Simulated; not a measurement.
# Cs2Pd6Cd2, r2SCAN: a self-consistent calculation at fixed positions

Program: an electronic-structure code (development build), plane waves with its own PAW datasets. The cell is a known structure type with other elements put in, at an estimated volume. It was generated, and needn't be a real material.

## Input

Lengths are in Å, energies in eV and positions fractional. Keys for the starting density, mixing and convergence are left out.

```yaml
crystal:
  lattice:
    - [6.9564108, 0.0, 0.0]
    - [-3.4782059, 6.02443212, 0.0]
    - [0.0, 0.0, 5.95201883]
  atoms:
    - { symbol: Cs, position: [0.6667, 0.3333, 0.25] }
    - { symbol: Cs, position: [0.3334, 0.6667, 0.75] }
    - { symbol: Pd, position: [0.1667, 0.8333, 0.25] }
    - { symbol: Pd, position: [0.3334, 0.1667, 0.75] }
    - { symbol: Pd, position: [0.1667, 0.3334, 0.25] }
    - { symbol: Pd, position: [0.8333, 0.1667, 0.75] }
    - { symbol: Pd, position: [0.6666, 0.8333, 0.25] }
    - { symbol: Pd, position: [0.8333, 0.6666, 0.75] }
    - { symbol: Cd, position: [0.0, 0.0, 0.0] }
    - { symbol: Cd, position: [0.0, 0.0, 0.5] }
kpoints:
  mp_grid: { grid: [3, 3, 3], shift: [0.0, 0.0, 0.5] }
magnetization:
  spin_polarized: false
scf:
  occupations: { method: fermi_dirac, width: 0.0124 }
  lower_state_search: "off"
hamiltonian:
  pseudopotentials: { kind: paw }
  xc: r2scan
basis:
  ecutwfc: 500
```

## Result

- Free energy: -69818.2347 eV per cell, -6981.8235 eV per atom (its zero depends on the PAW datasets)
- Energy extrapolated to zero smearing: -69818.2295 eV per cell
- Valence electrons: 166
- k-points at the start of the run: 8
- Spin: not polarised

Electrons near each atom are the smooth valence density's integral over a sphere (radii in Å: Cs 1.40, Pd 1.40, Cd 1.40). The spheres may overlap, only waves up to 11 Å⁻¹ are summed, and the values aren't ionic charges.

| Atom | Electrons |
|---|---|
| Cs 1 | 6.70 |
| Cs 2 | 6.70 |
| Pd 3 | 17.24 |
| Pd 4 | 17.24 |
| Pd 5 | 17.24 |
| Pd 6 | 17.24 |
| Pd 7 | 17.24 |
| Pd 8 | 17.24 |
| Cd 9 | 19.30 |
| Cd 10 | 19.30 |

Long-wave Fourier components of the smooth valence density, as its integral over the cell times exp(-iG·r), in electrons:

| h k l | d, Å | Re | Im |
|---|---|---|---|
| 0 1 0 | 6.024 | 45.3 | 0.00 |
| 1 0 0 | 6.024 | 45.3 | 0.00 |
| 1 -1 0 | 6.024 | 45.3 | 0.00 |
| 0 1 1 | 4.234 | 16.2 | 0.00 |
| 0 1 -1 | 4.234 | -16.2 | 0.00 |
| 1 0 1 | 4.234 | -16.2 | 0.00 |
| 1 0 -1 | 4.234 | 16.2 | 0.00 |
| 1 -1 1 | 4.234 | 16.2 | 0.00 |
| 1 -1 -1 | 4.234 | -16.2 | 0.00 |
| 1 1 0 | 3.478 | 11.0 | 0.00 |
| 1 -2 0 | 3.478 | 11.0 | 0.00 |
| 2 -1 0 | 3.478 | 11.0 | 0.00 |
| 0 2 0 | 3.012 | -11.3 | 0.00 |
| 2 0 0 | 3.012 | -11.3 | 0.00 |

This state isn't known to be the ground state.
